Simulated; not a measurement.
# SbPt2, r2SCAN: a self-consistent calculation at fixed positions

Program: an electronic-structure code (development build), plane waves with its own PAW datasets. The system is an isolated atom, molecule or cluster in a periodic box.

## Input

Lengths are in Å, energies in eV and positions fractional. Keys for the starting density, mixing and convergence are left out.

```yaml
crystal:
  lattice:
    - [12.009809, 0.0, 0.0]
    - [0.0, 14.778447, 0.0]
    - [0.0, 0.0, 13.501974]
  atoms:
    - { symbol: Sb, position: [0.474133498, 0.45410362, 0.583982589] }
    - { symbol: Pt, position: [0.534530621, 0.621733041, 0.585971767] }
    - { symbol: Pt, position: [0.465469379, 0.378266959, 0.414028233] }
kpoints:
  mp_grid: { grid: [1, 1, 1], shift: [0.0, 0.0, 0.0] }
magnetization:
  spin_polarized: true
scf:
  occupations: { method: gaussian, width: 0.016 }
hamiltonian:
  pseudopotentials: { kind: paw }
  xc: r2scan
basis:
  ecutwfc: 500
```

## Result

- Free energy: -31564.8946 eV per cell, -10521.6315 eV per atom (its zero depends on the PAW datasets)
- Energy extrapolated to zero smearing: -31564.8946 eV per cell
- Valence electrons: 51
- k-points at the start of the run: 1
- Spin: collinear
- Total spin moment of the cell: about 1.0 μB

Electrons near each atom are the smooth valence density's integral over a sphere (radii in Å: Sb 1.40, Pt 1.40). The spheres may overlap, only waves up to 11 Å⁻¹ are summed, and the values aren't ionic charges. The spin moments are the program's own, from other spheres that don't overlap.

| Atom | Electrons | Spin moment, μB |
|---|---|---|
| Sb 1 | 12.95 | 0.02 |
| Pt 2 | 16.71 | 0.28 |
| Pt 3 | 16.73 | 0.23 |

Long-wave Fourier components of the smooth valence density, as its integral over the cell times exp(-iG·r), in electrons:

| h k l | d, Å | Re | Im |
|---|---|---|---|
| 0 1 0 | 14.778 | -39.4 | -4.11 |
| 0 0 1 | 13.502 | -42.6 | 7.25 |
| 1 0 0 | 12.010 | -48.1 | -2.33 |
| 0 1 1 | 9.968 | 22.8 | -3.24 |
| 0 1 -1 | 9.968 | 43.1 | 10.3 |
| 1 1 0 | 9.320 | 31.6 | 6.03 |
| 1 -1 0 | 9.320 | 42.9 | -1.76 |
| 1 0 1 | 8.974 | 37.6 | -4.92 |
| 1 0 -1 | 8.974 | 42.9 | 8.86 |
| 1 1 1 | 7.670 | -15.2 | 0.99 |
| 1 1 -1 | 7.670 | -37.6 | -11.2 |
| 1 -1 1 | 7.670 | -43.8 | 8.29 |
| 1 -1 -1 | 7.670 | -27.9 | -5.21 |
| 0 2 0 | 7.389 | 12.7 | 7.14 |

This state isn't known to be the ground state.
